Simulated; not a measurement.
# P2Pd2C, PBE: a self-consistent calculation at fixed positions

Program: an electronic-structure code (development build), plane waves with its own PAW datasets. The cell is a known structure type with other elements put in, then strained and with its atoms displaced. It was generated, and needn't be a real material.

## Input

Lengths are in Å, energies in eV and positions fractional. Keys for the starting density, mixing and convergence are left out.

```yaml
crystal:
  lattice:
    - [0.01386, 3.762295, 0.016679]
    - [3.729479, 0.01386, -0.031782]
    - [1.908086, 1.868966, -4.3671]
  atoms:
    - { symbol: P, position: [0.387953, 0.397353, 0.233694] }
    - { symbol: P, position: [0.601393, 0.644147, 0.787461] }
    - { symbol: Pd, position: [0.702789, 0.257527, 0.484063] }
    - { symbol: Pd, position: [0.242398, 0.748882, 0.520611] }
    - { symbol: C, position: [0.98734, 0.974814, 0.021561] }
kpoints:
  mp_grid: { grid: [5, 5, 4], shift: [0.0, 0.0, 0.0] }
magnetization:
  spin_polarized: false
scf:
  occupations: { method: fermi_dirac }
  lower_state_search: "off"
hamiltonian:
  pseudopotentials: { kind: paw }
  xc: pbe
basis:
  ecutwfc: 420
```

## Result

- Free energy: -15700.4025 eV per cell, -3140.0805 eV per atom (its zero depends on the PAW datasets)
- Energy extrapolated to zero smearing: -15700.3582 eV per cell
- Valence electrons: 50
- k-points at the start of the run: 51
- Spin: not polarised

Electrons near each atom are the smooth valence density's integral over a sphere (radii in Å: P 1.39, Pd 1.40, C 1.06). The spheres may overlap, only waves up to 11 Å⁻¹ are summed, and the values aren't ionic charges.

| Atom | Electrons |
|---|---|
| P 1 | 6.27 |
| P 2 | 5.84 |
| Pd 3 | 18.30 |
| Pd 4 | 18.18 |
| C 5 | 3.14 |

Long-wave Fourier components of the smooth valence density, as its integral over the cell times exp(-iG·r), in electrons:

| h k l | d, Å | Re | Im |
|---|---|---|---|
| 0 0 1 | 4.359 | -24.5 | -0.06 |
| 1 0 0 | 3.466 | -4.20 | -0.47 |
| 0 1 1 | 3.450 | -3.31 | 0.84 |
| 1 0 1 | 3.443 | 5.22 | 0.94 |
| 0 1 0 | 3.408 | -1.33 | 0.82 |
| 1 1 1 | 2.658 | -15.8 | -3.10 |
| 1 -1 0 | 2.639 | -15.8 | -3.67 |
| 0 1 2 | 2.311 | 5.82 | -0.53 |
| 1 0 -1 | 2.310 | 2.43 | 0.42 |
| 1 0 2 | 2.290 | -3.90 | -1.25 |
| 1 -1 -1 | 2.276 | 19.1 | 3.82 |
| 1 1 2 | 2.276 | 18.3 | 1.96 |
| 0 1 -1 | 2.274 | 4.73 | 0.34 |
| 1 1 0 | 2.264 | 18.8 | 2.98 |

This state isn't known to be the ground state.
